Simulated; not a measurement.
# Sm2Co2Cr8, PBE: a self-consistent calculation at fixed positions

Program: an electronic-structure code (development build), plane waves with its own PAW datasets. The cell is a known structure type with other elements put in, then strained and with its atoms displaced. It was generated, and needn't be a real material.

## Input

Lengths are in Å, energies in eV and positions fractional. Keys for the starting density, mixing and convergence are left out.

```yaml
crystal:
  lattice:
    - [3.945743, 0.02171, -0.020945]
    - [1.931565, -7.565119, -0.007295]
    - [0.03381, 0.002696, -6.391135]
  atoms:
    - { symbol: Sm, position: [0.36242, 0.201115, 0.761653] }
    - { symbol: Sm, position: [0.623748, 0.758288, 0.261257] }
    - { symbol: Co, position: [0.690257, 0.545367, 0.733602] }
    - { symbol: Co, position: [0.248097, 0.448173, 0.258703] }
    - { symbol: Cr, position: [0.19403, 0.64181, 0.948229] }
    - { symbol: Cr, position: [0.840892, 0.398413, 0.445839] }
    - { symbol: Cr, position: [0.797939, 0.395188, 0.04692] }
    - { symbol: Cr, position: [0.19366, 0.622564, 0.546342] }
    - { symbol: Cr, position: [0.583115, 0.825436, 0.730147] }
    - { symbol: Cr, position: [0.430585, 0.145698, 0.238311] }
    - { symbol: Cr, position: [0.972464, 0.02338, 0.989771] }
    - { symbol: Cr, position: [0.01258, 0.007949, 0.533062] }
kpoints:
  mp_grid: { grid: [5, 3, 3], shift: [0.5, 0.5, 0.0] }
magnetization:
  spin_polarized: false
scf:
  occupations: { method: fermi_dirac }
  lower_state_search: "off"
hamiltonian:
  pseudopotentials: { kind: paw }
  xc: pbe
basis:
  ecutwfc: 420
```

## Result

- Free energy: -53746.5741 eV per cell, -4478.8812 eV per atom (its zero depends on the PAW datasets)
- Energy extrapolated to zero smearing: -53745.7399 eV per cell
- Valence electrons: 178
- k-points at the start of the run: 23
- Spin: not polarised

Electrons near each atom are the smooth valence density's integral over a sphere (radii in Å: Sm 1.40, Co 1.39, Cr 1.40). The spheres may overlap, only waves up to 11 Å⁻¹ are summed, and the values aren't ionic charges.

| Atom | Electrons |
|---|---|
| Sm 1 | 13.94 |
| Sm 2 | 13.87 |
| Co 3 | 17.52 |
| Co 4 | 17.43 |
| Cr 5 | 13.45 |
| Cr 6 | 13.87 |
| Cr 7 | 13.52 |
| Cr 8 | 13.73 |
| Cr 9 | 13.53 |
| Cr 10 | 13.24 |
| Cr 11 | 13.21 |
| Cr 12 | 13.18 |

Long-wave Fourier components of the smooth valence density, as its integral over the cell times exp(-iG·r), in electrons:

| h k l | d, Å | Re | Im |
|---|---|---|---|
| 0 1 0 | 7.576 | -24.2 | 2.21 |
| 0 0 1 | 6.391 | -2.80 | 3.10 |
| 0 1 -1 | 4.887 | 18.0 | -9.96 |
| 0 1 1 | 4.883 | -10.8 | 0.89 |
| 1 0 0 | 3.828 | -0.72 | -0.68 |
| 1 1 0 | 3.808 | -3.76 | -7.56 |
| 0 2 0 | 3.788 | 19.5 | -10.5 |
| 1 0 1 | 3.299 | -10.7 | -0.51 |
| 1 1 1 | 3.286 | 18.6 | 12.3 |
| 1 0 -1 | 3.269 | 8.10 | 3.15 |
| 0 2 -1 | 3.260 | -20.0 | -2.67 |
| 0 2 1 | 3.257 | 12.3 | -3.83 |
| 1 1 -1 | 3.257 | -9.95 | -4.83 |
| 0 0 2 | 3.195 | -12.7 | -3.93 |

This state isn't known to be the ground state.
